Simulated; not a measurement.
# Co2LuGe2, PBE: a self-consistent calculation at fixed positions

Program: an electronic-structure code (development build), plane waves with its own PAW datasets. The cell is a known structure type with other elements put in, then strained and with its atoms displaced. It was generated, and needn't be a real material.

## Input

Lengths are in Å, energies in eV and positions fractional. Keys for the starting density, mixing and convergence are left out.

```yaml
crystal:
  lattice:
    - [4.067929, 0.057443, -0.033272]
    - [-1.984217, 3.57746, 0.122844]
    - [-0.052907, 0.195012, 6.617794]
  atoms:
    - { symbol: Co, position: [0.352823, 0.667669, 0.641626] }
    - { symbol: Co, position: [0.671082, 0.328735, 0.360921] }
    - { symbol: Lu, position: [0.018284, 0.989895, 0.004352] }
    - { symbol: Ge, position: [0.297269, 0.642718, 0.256624] }
    - { symbol: Ge, position: [0.669314, 0.318861, 0.756471] }
kpoints:
  mp_grid: { grid: [5, 5, 3], shift: [0.5, 0.5, 0.5] }
magnetization:
  spin_polarized: false
scf:
  occupations: { method: cold, width: 0.2264 }
  lower_state_search: "off"
hamiltonian:
  pseudopotentials: { kind: paw }
  xc: pbe
basis:
  ecutwfc: 420
```

## Result

- Free energy: -33575.0813 eV per cell, -6715.0163 eV per atom (its zero depends on the PAW datasets)
- Energy extrapolated to zero smearing: -33575.1036 eV per cell
- Valence electrons: 87
- k-points at the start of the run: 38
- Spin: not polarised

Electrons near each atom are the smooth valence density's integral over a sphere (radii in Å: Co 1.39, Lu 1.40, Ge 1.40). The spheres may overlap, only waves up to 11 Å⁻¹ are summed, and the values aren't ionic charges.

| Atom | Electrons |
|---|---|
| Co 1 | 16.43 |
| Co 2 | 16.45 |
| Lu 3 | 22.83 |
| Ge 4 | 13.13 |
| Ge 5 | 13.08 |

Long-wave Fourier components of the smooth valence density, as its integral over the cell times exp(-iG·r), in electrons:

| h k l | d, Å | Re | Im |
|---|---|---|---|
| 0 0 1 | 6.608 | 2.48 | -0.46 |
| 0 1 0 | 3.600 | -5.54 | -0.29 |
| 1 0 0 | 3.585 | -4.27 | -1.92 |
| 1 -1 0 | 3.498 | -6.56 | -2.02 |
| 0 0 2 | 3.304 | -7.37 | 0.77 |
| 0 1 1 | 3.243 | 25.4 | 1.98 |
| 1 0 1 | 3.170 | 24.7 | -5.84 |
| 1 -1 -1 | 3.149 | 26.4 | -5.07 |
| 1 0 -1 | 3.133 | 27.6 | 1.65 |
| 0 1 -1 | 3.086 | 25.9 | -0.65 |
| 1 -1 1 | 3.037 | 23.0 | -3.51 |
| 0 1 2 | 2.510 | 45.9 | 0.37 |
| 1 -1 -2 | 2.456 | 7.59 | 0.02 |
| 1 0 2 | 2.447 | 5.44 | -0.92 |

This state isn't known to be the ground state.
